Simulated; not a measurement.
# SZn, r2SCAN: a self-consistent calculation at fixed positions

Program: an electronic-structure code (development build), plane waves with its own PAW datasets. The cell is a crystal's, with a point defect. It was generated, and needn't be a real material.

## Input

Lengths are in Å, energies in eV and positions fractional. Keys for the starting density, mixing and convergence are left out.

```yaml
crystal:
  lattice:
    - [0.171113, 2.659859, 2.705315]
    - [2.831334, -0.016848, 2.893275]
    - [2.692091, 2.708576, 0.122396]
  atoms:
    - { symbol: S, position: [0.991914, 0.0411, 0.941073] }
    - { symbol: Zn, position: [0.204226, 0.284872, 0.273508] }
kpoints:
  mp_grid: { grid: [6, 6, 6], shift: [0.0, 0.5, 0.5] }
magnetization:
  spin_polarized: false
scf:
  occupations: { method: gaussian, width: 0.0326 }
  lower_state_search: "off"
hamiltonian:
  pseudopotentials: { kind: paw }
  xc: r2scan
basis:
  ecutwfc: 500
```

## Result

- Free energy: -4232.9597 eV per cell, -2116.4798 eV per atom (its zero depends on the PAW datasets)
- Energy extrapolated to zero smearing: -4232.9597 eV per cell
- Valence electrons: 18
- k-points at the start of the run: 108
- Spin: not polarised

Electrons near each atom are the smooth valence density's integral over a sphere (radii in Å: S 1.32, Zn 1.40). The spheres may overlap, only waves up to 11 Å⁻¹ are summed, and the values aren't ionic charges.

| Atom | Electrons |
|---|---|
| S 1 | 5.60 |
| Zn 2 | 11.58 |

Long-wave Fourier components of the smooth valence density, as its integral over the cell times exp(-iG·r), in electrons:

| h k l | d, Å | Re | Im |
|---|---|---|---|
| 0 1 0 | 3.248 | 1.05 | -9.33 |
| 1 1 1 | 3.222 | 3.65 | 9.17 |
| 0 0 1 | 3.034 | 1.28 | -7.34 |
| 1 0 0 | 2.961 | 4.96 | -7.86 |
| 1 1 0 | 2.724 | -5.79 | -1.01 |
| 1 0 1 | 2.692 | -5.90 | -0.17 |
| 0 1 1 | 2.663 | -5.26 | 3.07 |
| 1 2 1 | 2.023 | 7.04 | -2.00 |
| 0 1 -1 | 1.939 | 6.77 | -0.80 |
| 1 1 2 | 1.907 | 6.53 | -1.12 |
| 2 1 1 | 1.891 | 6.57 | 1.39 |
| 1 -1 0 | 1.880 | 5.86 | 3.14 |
| 1 0 -1 | 1.804 | 5.68 | 2.37 |
| 1 2 0 | 1.702 | 0.99 | 5.37 |

This state isn't known to be the ground state.
